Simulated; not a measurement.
# Fe4Sb2O8, PBE +U: a self-consistent calculation at fixed positions

Program: an electronic-structure code (development build), plane waves with its own PAW datasets. The cell is a known structure type with other elements put in, at an estimated volume. It was generated, and needn't be a real material.

## Input

Lengths are in Å, energies in eV and positions fractional. Keys for the starting density, mixing and convergence are left out.

```yaml
crystal:
  lattice:
    - [0.0, 4.33645876, 4.33645876]
    - [4.33645876, 0.0, 4.33645876]
    - [4.33645876, 4.33645876, 0.0]
  atoms:
    - { symbol: Fe, position: [0.625, 0.625, 0.625], spin: 4.0 }
    - { symbol: Fe, position: [0.125, 0.625, 0.625], spin: 4.0 }
    - { symbol: Fe, position: [0.625, 0.625, 0.125], spin: -4.0 }
    - { symbol: Fe, position: [0.625, 0.125, 0.625], spin: -4.0 }
    - { symbol: Sb, position: [0.0, 0.0, 0.0], spin: 0.0 }
    - { symbol: Sb, position: [0.25, 0.25, 0.25], spin: 0.0 }
    - { symbol: O, position: [0.3658, 0.3658, 0.3658], spin: 0.0 }
    - { symbol: O, position: [0.3474, 0.8842, 0.8842], spin: 0.0 }
    - { symbol: O, position: [0.3658, 0.3658, 0.9026], spin: 0.0 }
    - { symbol: O, position: [0.8842, 0.3474, 0.8842], spin: 0.0 }
    - { symbol: O, position: [0.9026, 0.3658, 0.3658], spin: 0.0 }
    - { symbol: O, position: [0.8842, 0.8842, 0.8842], spin: 0.0 }
    - { symbol: O, position: [0.3658, 0.9026, 0.3658], spin: 0.0 }
    - { symbol: O, position: [0.8842, 0.8842, 0.3474], spin: 0.0 }
kpoints:
  mp_grid: { grid: [4, 4, 4], shift: [0.0, 0.0, 0.0] }
magnetization:
  spin_polarized: true
scf:
  occupations: { method: gaussian, width: 0.0627 }
hamiltonian:
  pseudopotentials: { kind: paw }
  xc: pbe
  hubbard:
    projectors: all-electron-ortho-atomic
    sites: [{ species: Fe, l: d, u_eff: 6.03 }]
basis:
  ecutwfc: 420
```

## Result

- Free energy: -35411.1393 eV per cell, -2529.3671 eV per atom (its zero depends on the PAW datasets)
- Energy extrapolated to zero smearing: -35411.1377 eV per cell
- Valence electrons: 142
- k-points at the start of the run: 36 (the crystal's symmetry wasn't imposed)
- Spin: collinear
- Total spin moment of the cell: about 0.9 μB

Electrons near each atom are the smooth valence density's integral over a sphere (radii in Å: Fe 1.40, Sb 1.40, O 0.95). The spheres may overlap, only waves up to 11 Å⁻¹ are summed, and the values aren't ionic charges. The spin moments are the program's own, from other spheres that don't overlap.

| Atom | Electrons | Spin moment, μB |
|---|---|---|
| Fe 1 | 15.00 | 3.57 |
| Fe 2 | 15.00 | 3.57 |
| Fe 3 | 15.01 | -3.56 |
| Fe 4 | 15.40 | -2.70 |
| Sb 5 | 15.57 | 0.00 |
| Sb 6 | 15.57 | 0.00 |
| O 7 | 5.88 | -0.01 |
| O 8 | 5.88 | -0.01 |
| O 9 | 5.88 | 0.03 |
| O 10 | 5.88 | 0.02 |
| O 11 | 5.88 | -0.01 |
| O 12 | 5.88 | -0.01 |
| O 13 | 5.88 | 0.02 |
| O 14 | 5.88 | 0.03 |

Long-wave Fourier components of the smooth valence density, as its integral over the cell times exp(-iG·r), in electrons:

| h k l | d, Å | Re | Im |
|---|---|---|---|
| 0 0 1 | 5.007 | -5.18 | 5.18 |
| 0 1 0 | 5.007 | -4.78 | 4.78 |
| 1 0 0 | 5.007 | -5.17 | 5.17 |
| 1 1 1 | 5.007 | -5.17 | -5.17 |
| 0 1 1 | 4.337 | 0.00 | 0.28 |
| 1 0 1 | 4.337 | 0.00 | -0.30 |
| 1 1 0 | 4.337 | 0.00 | 0.30 |
| 0 1 -1 | 3.066 | 17.9 | 0.00 |
| 1 0 -1 | 3.066 | 18.6 | 0.00 |
| 1 1 2 | 3.066 | 18.6 | 0.00 |
| 1 2 1 | 3.066 | 18.0 | 0.00 |
| 1 -1 0 | 3.066 | 18.0 | 0.00 |
| 2 1 1 | 3.066 | 18.6 | 0.00 |
| 0 1 2 | 2.615 | 23.1 | 23.1 |

A later search on this cell and these settings reached a state 1.3 meV per atom lower, so the state above isn't the ground state.
